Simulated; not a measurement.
# CrRb2F6, r2SCAN: a self-consistent calculation at fixed positions

Program: an electronic-structure code (development build), plane waves with its own PAW datasets. The cell is strained, with displaced atoms. It was generated, and needn't be a real material.

## Input

Lengths are in Å, energies in eV and positions fractional. Keys for the starting density, mixing and convergence are left out.

```yaml
crystal:
  lattice:
    - [-0.009649, 4.272369, 4.276185]
    - [4.27059, -0.005282, 4.271818]
    - [4.269878, 4.26729, -0.00457]
  atoms:
    - { symbol: Cr, position: [0.003888, 0.001517, 0.993099] }
    - { symbol: Rb, position: [0.248506, 0.255456, 0.237917] }
    - { symbol: Rb, position: [0.7493, 0.744866, 0.753742] }
    - { symbol: F, position: [0.802487, 0.197976, 0.204936] }
    - { symbol: F, position: [0.199765, 0.801035, 0.201264] }
    - { symbol: F, position: [0.202271, 0.796989, 0.796792] }
    - { symbol: F, position: [0.796748, 0.20419, 0.796024] }
    - { symbol: F, position: [0.206863, 0.196145, 0.798474] }
    - { symbol: F, position: [0.797278, 0.799913, 0.203163] }
kpoints:
  mp_grid: { grid: [4, 4, 4], shift: [0.0, 0.0, 0.0] }
magnetization:
  spin_polarized: false
scf:
  occupations: { method: fermi_dirac }
  lower_state_search: "off"
hamiltonian:
  pseudopotentials: { kind: paw }
  xc: r2scan
basis:
  ecutwfc: 500
```

## Result

- Free energy: -14804.7308 eV per cell, -1644.9701 eV per atom (its zero depends on the PAW datasets)
- Energy extrapolated to zero smearing: -14804.5430 eV per cell
- Valence electrons: 74
- k-points at the start of the run: 36
- Spin: not polarised

Electrons near each atom are the smooth valence density's integral over a sphere (radii in Å: Cr 1.40, Rb 1.40, F 0.96). The spheres may overlap, only waves up to 11 Å⁻¹ are summed, and the values aren't ionic charges.

| Atom | Electrons |
|---|---|
| Cr 1 | 17.22 |
| Rb 2 | 7.45 |
| Rb 3 | 7.45 |
| F 4 | 6.79 |
| F 5 | 6.80 |
| F 6 | 6.81 |
| F 7 | 6.80 |
| F 8 | 6.82 |
| F 9 | 6.79 |

Long-wave Fourier components of the smooth valence density, as the integral over the cell of the density times exp(-iG·r), in electrons:

| h k l | d, Å | Re | Im |
|---|---|---|---|
| 1 0 0 | 4.943 | 23.0 | -0.31 |
| 0 1 0 | 4.936 | 23.0 | -0.05 |
| 0 0 1 | 4.935 | 23.4 | 0.46 |
| 1 1 1 | 4.928 | 22.6 | 0.07 |
| 1 1 0 | 4.276 | 14.0 | -0.49 |
| 0 1 1 | 4.275 | 14.0 | -0.05 |
| 1 0 1 | 4.272 | 14.0 | -0.87 |
| 1 0 -1 | 3.026 | 10.3 | -0.59 |
| 1 -1 0 | 3.026 | 10.6 | -0.32 |
| 0 1 -1 | 3.022 | 10.5 | -0.41 |
| 2 1 1 | 3.022 | 10.4 | 0.02 |
| 1 2 1 | 3.020 | 10.6 | -0.05 |
| 1 1 2 | 3.018 | 10.2 | 0.84 |
| 1 -1 -1 | 2.581 | 5.98 | -0.28 |

This state isn't known to be the ground state. Spin polarisation was switched off, and a magnetic state may lie much lower.
